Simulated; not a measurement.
# Ta2SrPd2, PBE: a self-consistent calculation at fixed positions

Program: an electronic-structure code (development build), plane waves with its own PAW datasets. The cell is a known structure type with other elements put in, then strained and with its atoms displaced. It was generated, and needn't be a real material.

## Input

Lengths are in Å, energies in eV and positions fractional. Keys for the starting density, mixing and convergence are left out.

```yaml
crystal:
  lattice:
    - [0.010943, 4.480458, 0.045864]
    - [4.489873, 0.010943, 0.004533]
    - [2.245214, 2.193154, -5.139122]
  atoms:
    - { symbol: Ta, position: [0.380559, 0.353464, 0.263117] }
    - { symbol: Ta, position: [0.619718, 0.61538, 0.753344] }
    - { symbol: Sr, position: [0.009587, 0.003282, 0.989619] }
    - { symbol: Pd, position: [0.746106, 0.243637, 0.501623] }
    - { symbol: Pd, position: [0.239958, 0.748497, 0.498156] }
kpoints:
  mp_grid: { grid: [4, 5, 4], shift: [0.0, 0.0, 0.5] }
magnetization:
  spin_polarized: false
scf:
  occupations: { method: fermi_dirac, width: 0.0935 }
  lower_state_search: "off"
hamiltonian:
  pseudopotentials: { kind: paw }
  xc: pbe
basis:
  ecutwfc: 420
```

## Result

- Free energy: -37352.8506 eV per cell, -7470.5701 eV per atom (its zero depends on the PAW datasets)
- Energy extrapolated to zero smearing: -37352.7825 eV per cell
- Valence electrons: 72
- k-points at the start of the run: 40
- Spin: not polarised

Electrons near each atom are the smooth valence density's integral over a sphere (radii in Å: Ta 1.40, Sr 1.40, Pd 1.40). The spheres may overlap, only waves up to 11 Å⁻¹ are summed, and the values aren't ionic charges.

| Atom | Electrons |
|---|---|
| Ta 1 | 11.38 |
| Ta 2 | 11.31 |
| Sr 3 | 8.14 |
| Pd 4 | 17.59 |
| Pd 5 | 17.59 |

Long-wave Fourier components of the smooth valence density, as its integral over the cell times exp(-iG·r), in electrons:

| h k l | d, Å | Re | Im |
|---|---|---|---|
| 0 0 1 | 5.163 | -23.9 | 0.48 |
| 1 0 0 | 4.141 | -6.09 | -0.34 |
| 0 1 0 | 4.120 | -5.22 | -1.30 |
| 0 1 1 | 4.115 | -6.38 | -0.30 |
| 1 0 1 | 4.079 | -6.15 | 0.61 |
| 1 1 1 | 3.179 | -5.32 | -1.12 |
| 1 -1 0 | 3.163 | -5.46 | -2.05 |
| 1 0 -1 | 2.757 | 12.1 | -0.11 |
| 0 1 -1 | 2.734 | 12.1 | 0.90 |
| 0 1 2 | 2.729 | 12.2 | 0.40 |
| 1 1 0 | 2.726 | 25.4 | 1.15 |
| 1 -1 -1 | 2.713 | 25.8 | -0.05 |
| 1 0 2 | 2.703 | 13.5 | -0.56 |
| 1 1 2 | 2.688 | 24.4 | 1.67 |

This state isn't known to be the ground state.
